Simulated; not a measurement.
# I6Cs2Te, a composed functional: a self-consistent calculation at fixed positions

Program: an electronic-structure code (development build), plane waves with its own PAW datasets. The cell is strained, with displaced atoms. It was generated, and needn't be a real material.

## Input

Lengths are in Å, energies in eV and positions fractional. Keys for the starting density, mixing and convergence are left out.

```yaml
crystal:
  lattice:
    - [-0.034886, 5.737348, 5.946687]
    - [5.476965, 0.186647, 5.725154]
    - [5.707696, 5.746546, -0.044084]
  atoms:
    - { symbol: I, position: [0.76475, 0.211542, 0.275796] }
    - { symbol: I, position: [0.242226, 0.731292, 0.263689] }
    - { symbol: I, position: [0.261153, 0.751823, 0.709598] }
    - { symbol: I, position: [0.761253, 0.244884, 0.723862] }
    - { symbol: I, position: [0.233811, 0.249672, 0.744229] }
    - { symbol: I, position: [0.726632, 0.758578, 0.267157] }
    - { symbol: Cs, position: [0.216898, 0.24342, 0.253334] }
    - { symbol: Cs, position: [0.723852, 0.779455, 0.752285] }
    - { symbol: Te, position: [0.99031, 0.009421, 0.005838] }
kpoints:
  mp_grid: { grid: [3, 3, 3], shift: [0.5, 0.0, 0.5] }
magnetization:
  spin_polarized: false
scf:
  occupations: { method: gaussian, width: 0.1051 }
  lower_state_search: "off"
hamiltonian:
  pseudopotentials: { kind: paw }
  xc:
    exchange: { pbe: { weight: 1.0, kappa: 0.943, mu: 0.2102 } }
    correlation: lyp
basis:
  ecutwfc: 420
```

## Result

- Free energy: -63311.6282 eV per cell, -7034.6254 eV per atom (its zero depends on the PAW datasets)
- Energy extrapolated to zero smearing: -63311.6282 eV per cell
- Valence electrons: 136
- k-points at the start of the run: 14
- Spin: not polarised

Electrons near each atom are the smooth valence density's integral over a sphere (radii in Å: I 1.40, Cs 1.40, Te 1.40). The spheres may overlap, only waves up to 11 Å⁻¹ are summed, and the values aren't ionic charges.

| Atom | Electrons |
|---|---|
| I 1 | 15.16 |
| I 2 | 15.12 |
| I 3 | 15.11 |
| I 4 | 15.12 |
| I 5 | 15.12 |
| I 6 | 15.11 |
| Cs 7 | 6.69 |
| Cs 8 | 6.68 |
| Te 9 | 13.96 |

Long-wave Fourier components of the smooth valence density, as the integral over the cell of the density times exp(-iG·r), in electrons:

| h k l | d, Å | Re | Im |
|---|---|---|---|
| 0 0 1 | 6.694 | 1.70 | -0.79 |
| 1 0 0 | 6.670 | 15.6 | 0.70 |
| 1 1 1 | 6.625 | 10.9 | -0.62 |
| 0 1 0 | 6.339 | 18.5 | -0.44 |
| 1 1 0 | 5.851 | 29.5 | -1.48 |
| 1 0 1 | 5.644 | 28.8 | -1.05 |
| 0 1 1 | 5.603 | 29.4 | -3.26 |
| 1 0 -1 | 4.145 | -3.93 | 0.98 |
| 2 1 1 | 4.129 | -4.31 | -4.11 |
| 1 1 2 | 4.049 | -3.02 | -5.96 |
| 0 1 -1 | 3.998 | -5.53 | -0.28 |
| 1 2 1 | 3.954 | -4.46 | -2.14 |
| 1 -1 0 | 3.907 | -4.32 | 14.1 |
| 2 1 0 | 3.569 | 11.1 | 0.63 |

This state isn't known to be the ground state.
